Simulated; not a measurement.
# Sc4Sb2, a composed functional: a self-consistent calculation at fixed positions

Program: an electronic-structure code (development build), plane waves with its own PAW datasets. The cell is strained, with displaced atoms. It was generated, and needn't be a real material.

## Input

Lengths are in Å, energies in eV and positions fractional. Keys for the starting density, mixing and convergence are left out.

```yaml
crystal:
  lattice:
    - [4.123017, -0.002146, 5.2e-05]
    - [-0.002146, 4.121471, -0.000409]
    - [9.6e-05, -0.000759, 7.624896]
  atoms:
    - { symbol: Sc, position: [0.738989, 0.296555, 0.958987] }
    - { symbol: Sc, position: [0.194995, 0.716259, 0.008714] }
    - { symbol: Sc, position: [0.241871, 0.212759, 0.335899] }
    - { symbol: Sc, position: [0.775935, 0.737639, 0.646611] }
    - { symbol: Sb, position: [0.223664, 0.205363, 0.694554] }
    - { symbol: Sb, position: [0.706216, 0.750178, 0.268904] }
kpoints:
  mp_grid: { grid: [5, 5, 3], shift: [0.0, 0.0, 0.0] }
magnetization:
  spin_polarized: false
scf:
  occupations: { method: fermi_dirac }
  lower_state_search: "off"
hamiltonian:
  pseudopotentials: { kind: paw }
  xc: { exchange: r2scan, correlation: pbe }
basis:
  ecutwfc: 500
```

## Result

- Free energy: -21563.8457 eV per cell, -3593.9743 eV per atom (its zero depends on the PAW datasets)
- Energy extrapolated to zero smearing: -21563.7734 eV per cell
- Valence electrons: 74
- k-points at the start of the run: 38
- Spin: not polarised

Electrons near each atom are the smooth valence density's integral over a sphere (radii in Å: Sc 1.40, Sb 1.40). The spheres may overlap, only waves up to 11 Å⁻¹ are summed, and the values aren't ionic charges.

| Atom | Electrons |
|---|---|
| Sc 1 | 9.69 |
| Sc 2 | 9.69 |
| Sc 3 | 9.56 |
| Sc 4 | 9.58 |
| Sb 5 | 13.46 |
| Sb 6 | 13.44 |

Long-wave Fourier components of the smooth valence density, as the integral over the cell of the density times exp(-iG·r), in electrons:

| h k l | d, Å | Re | Im |
|---|---|---|---|
| 0 0 1 | 7.625 | 2.16 | 0.66 |
| 1 0 0 | 4.123 | 2.69 | 0.09 |
| 0 1 0 | 4.122 | 0.38 | 0.82 |
| 0 0 2 | 3.812 | -9.92 | -2.01 |
| 1 0 1 | 3.627 | 5.92 | 6.64 |
| 1 0 -1 | 3.627 | -4.23 | -2.90 |
| 0 1 -1 | 3.626 | -14.8 | 1.48 |
| 0 1 1 | 3.625 | 4.67 | 2.08 |
| 1 -1 0 | 2.916 | 17.4 | -4.22 |
| 1 1 0 | 2.913 | -17.2 | -5.45 |
| 1 0 2 | 2.799 | 2.23 | -3.26 |
| 1 0 -2 | 2.799 | 2.53 | 1.81 |
| 0 1 -2 | 2.799 | -11.9 | 0.48 |
| 0 1 2 | 2.798 | 1.77 | -0.62 |

This state isn't known to be the ground state.
